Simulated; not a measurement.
# Co3YbB2, PBE with spin-orbit coupling: a self-consistent calculation at fixed positions

Program: an electronic-structure code (development build), plane waves with its own PAW datasets. The cell is strained, with displaced atoms. It was generated, and needn't be a real material.

## Input

Lengths are in Å, energies in eV and positions fractional. Keys for the starting density, mixing and convergence are left out.

```yaml
crystal:
  lattice:
    - [5.074103, 0.006479, 0.046458]
    - [-2.531441, 4.339477, 0.050714]
    - [0.028145, 0.051726, 3.034163]
  atoms:
    - { symbol: Co, position: [0.495225, 0.988213, 0.50833] }
    - { symbol: Co, position: [0.504681, 0.500559, 0.480694] }
    - { symbol: Co, position: [0.991004, 0.506736, 0.486662] }
    - { symbol: Yb, position: [0.982759, 0.997923, 0.99978] }
    - { symbol: B, position: [0.337428, 0.668192, 0.972485] }
    - { symbol: B, position: [0.678166, 0.334099, 0.999834] }
kpoints:
  mp_grid: { grid: [4, 4, 6], shift: [0.5, 0.5, 0.0] }
magnetization:
  noncollinear: true
  spin_orbit: true
scf:
  occupations: { method: fermi_dirac }
hamiltonian:
  pseudopotentials: { kind: paw_fr }
  xc: pbe
basis:
  ecutwfc: 420
```

## Result

- Free energy: -29504.3807 eV per cell, -4917.3968 eV per atom (its zero depends on the PAW datasets)
- Energy extrapolated to zero smearing: -29504.2353 eV per cell
- Valence electrons: 81
- k-points at the start of the run: 48
- Spin: spinor wavefunctions, with every site's spin moment under 0.01 μB

Electrons near each atom are the smooth valence density's integral over a sphere (radii in Å: Co 1.39, Yb 1.40, B 1.15). The spheres may overlap, only waves up to 11 Å⁻¹ are summed, and the values aren't ionic charges.

| Atom | Electrons |
|---|---|
| Co 1 | 17.31 |
| Co 2 | 17.24 |
| Co 3 | 17.30 |
| Yb 4 | 22.10 |
| B 5 | 2.99 |
| B 6 | 2.97 |

Long-wave Fourier components of the smooth valence density, as its integral over the cell times exp(-iG·r), in electrons:

| h k l | d, Å | Re | Im |
|---|---|---|---|
| 1 0 0 | 4.384 | 2.86 | 3.06 |
| 1 -1 0 | 4.376 | 2.80 | 0.79 |
| 0 1 0 | 4.341 | 2.87 | 2.03 |
| 0 0 1 | 3.033 | -18.6 | -1.66 |
| 2 -1 0 | 2.537 | 4.90 | 1.45 |
| 1 0 1 | 2.534 | 25.2 | 0.74 |
| 0 1 1 | 2.527 | 24.8 | 1.69 |
| 1 1 0 | 2.516 | 4.94 | -0.12 |
| 1 -2 0 | 2.511 | 4.90 | 4.33 |
| 1 -1 -1 | 2.494 | 25.0 | 3.41 |
| 1 -1 1 | 2.491 | 24.3 | 1.20 |
| 1 0 -1 | 2.456 | 24.2 | 1.21 |
| 0 1 -1 | 2.447 | 24.6 | -3.99 |
| 2 0 0 | 2.192 | 42.6 | 4.05 |

This state isn't known to be the ground state.
